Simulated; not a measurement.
# HoCuGa3, PBE: a self-consistent calculation at fixed positions

Program: an electronic-structure code (development build), plane waves with its own PAW datasets. The cell is a crystal's, with a point defect. It was generated, and needn't be a real material.

## Input

Lengths are in Å, energies in eV and positions fractional. Keys for the starting density, mixing and convergence are left out.

```yaml
crystal:
  lattice:
    - [0.003803, 4.199738, -0.062698]
    - [4.156174, 0.003803, -0.028327]
    - [2.115094, 2.179472, -5.129152]
  atoms:
    - { symbol: Ho, position: [0.134203, 0.119923, 0.746041] }
    - { symbol: Cu, position: [0.508368, 0.516912, 0.9671] }
    - { symbol: Ga, position: [0.870197, 0.382121, 0.247211] }
    - { symbol: Ga, position: [0.382542, 0.879301, 0.243699] }
    - { symbol: Ga, position: [0.743099, 0.738351, 0.51574] }
kpoints:
  mp_grid: { grid: [5, 5, 4], shift: [0.0, 0.5, 0.5] }
magnetization:
  spin_polarized: false
scf:
  occupations: { method: methfessel_paxton, width: 0.2725 }
hamiltonian:
  pseudopotentials: { kind: paw }
  xc: pbe
basis:
  ecutwfc: 420
```

## Result

- Free energy: -29292.9298 eV per cell, -5858.5860 eV per atom (its zero depends on the PAW datasets)
- Energy extrapolated to zero smearing: -29292.8624 eV per cell
- Valence electrons: 79
- k-points at the start of the run: 50
- Spin: not polarised

Electrons near each atom are the smooth valence density's integral over a sphere (radii in Å: Ho 1.40, Cu 1.40, Ga 1.40). The spheres may overlap, only waves up to 11 Å⁻¹ are summed, and the values aren't ionic charges.

| Atom | Electrons |
|---|---|
| Ho 1 | 18.94 |
| Cu 2 | 18.84 |
| Ga 3 | 12.29 |
| Ga 4 | 12.28 |
| Ga 5 | 12.48 |

Long-wave Fourier components of the smooth valence density, as its integral over the cell times exp(-iG·r), in electrons:

| h k l | d, Å | Re | Im |
|---|---|---|---|
| 0 0 1 | 5.082 | 5.84 | -0.22 |
| 1 0 1 | 3.922 | -4.56 | -1.58 |
| 0 1 1 | 3.865 | -5.51 | 0.12 |
| 1 0 0 | 3.840 | -6.60 | -0.05 |
| 0 1 0 | 3.828 | -5.40 | 1.36 |
| 1 1 1 | 2.956 | 18.8 | 1.13 |
| 1 -1 0 | 2.951 | 18.7 | -1.19 |
| 1 0 2 | 2.676 | -20.1 | 12.3 |
| 0 1 2 | 2.644 | -21.0 | 11.9 |
| 0 1 -1 | 2.608 | -20.0 | -12.8 |
| 1 0 -1 | 2.598 | -21.8 | -13.2 |
| 1 1 2 | 2.590 | 4.25 | 32.9 |
| 1 -1 1 | 2.565 | 4.61 | 33.1 |
| 0 0 2 | 2.541 | -8.04 | 2.24 |

This state isn't known to be the ground state.
